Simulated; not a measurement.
# BaAg2V2, PBE: a self-consistent calculation at fixed positions

Program: an electronic-structure code (development build), plane waves with its own PAW datasets. The cell is a known structure type with other elements put in, at an estimated volume. It was generated, and needn't be a real material.

## Input

Lengths are in Å, energies in eV and positions fractional. Keys for the starting density, mixing and convergence are left out.

```yaml
crystal:
  lattice:
    - [0.0, 4.455951, 0.0]
    - [4.455951, 0.0, 0.0]
    - [2.227975, 2.227975, -5.257281]
  atoms:
    - { symbol: Ba, position: [0.0, 0.0, 0.0] }
    - { symbol: Ag, position: [0.75, 0.25, 0.5] }
    - { symbol: Ag, position: [0.25, 0.75, 0.5] }
    - { symbol: V, position: [0.376, 0.376, 0.248], spin: 2, spin_axis: [0.3635, 0.3635, -0.85775] }
    - { symbol: V, position: [0.624, 0.624, 0.752], spin: -2, spin_axis: [0.3635, 0.3635, -0.85775] }
kpoints:
  mp_grid: { grid: [5, 5, 4], shift: [0.5, 0.5, 0.5] }
magnetization:
  noncollinear: true
  spin_orbit: false
scf:
  occupations: { method: methfessel_paxton, width: 0.0827 }
hamiltonian:
  pseudopotentials: { kind: paw }
  xc: pbe
basis:
  ecutwfc: 420
```

## Result

- Free energy: -26951.6629 eV per cell, -5390.3326 eV per atom (its zero depends on the PAW datasets)
- Energy extrapolated to zero smearing: -26951.6631 eV per cell
- Valence electrons: 74
- k-points at the start of the run: 30
- Spin: spinor wavefunctions
- Total spin moment of the cell: about (0.0, 0.0, 0.0) μB

Electrons near each atom are the smooth valence density's integral over a sphere (radii in Å: Ba 1.40, Ag 1.40, V 1.40). The spheres may overlap, only waves up to 11 Å⁻¹ are summed, and the values aren't ionic charges. The spin moments are the program's own, under a smooth weight round each atom that overlaps its neighbours', so an atom can show some of a neighbour's spin and they needn't add up to the total.

| Atom | Electrons | Spin moment (x, y, z), μB |
|---|---|---|
| Ba 1 | 7.47 | 0.00, 0.00, 0.00 |
| Ag 2 | 18.29 | 0.00, 0.00, 0.00 |
| Ag 3 | 18.29 | 0.00, 0.00, 0.00 |
| V 4 | 12.14 | 0.75, 0.75, -1.76 |
| V 5 | 12.14 | -0.75, -0.75, 1.76 |

Long-wave Fourier components of the smooth valence density, as its integral over the cell times exp(-iG·r), in electrons:

| h k l | d, Å | Re | Im |
|---|---|---|---|
| 0 0 1 | 5.257 | -25.7 | 0.00 |
| 0 1 0 | 4.103 | -8.91 | 0.00 |
| 0 1 1 | 4.103 | -8.91 | 0.00 |
| 1 0 0 | 4.103 | -8.91 | 0.00 |
| 1 0 1 | 4.103 | -8.91 | 0.00 |
| 1 1 1 | 3.151 | -5.06 | 0.00 |
| 1 -1 0 | 3.151 | -5.06 | 0.00 |
| 0 1 2 | 2.755 | 13.6 | 0.00 |
| 0 1 -1 | 2.755 | 13.6 | 0.00 |
| 1 0 2 | 2.755 | 13.6 | 0.00 |
| 1 0 -1 | 2.755 | 13.6 | 0.00 |
| 1 1 0 | 2.703 | 26.1 | 0.00 |
| 1 1 2 | 2.703 | 26.1 | 0.00 |
| 1 -1 1 | 2.703 | 26.1 | 0.00 |

This state isn't known to be the ground state.
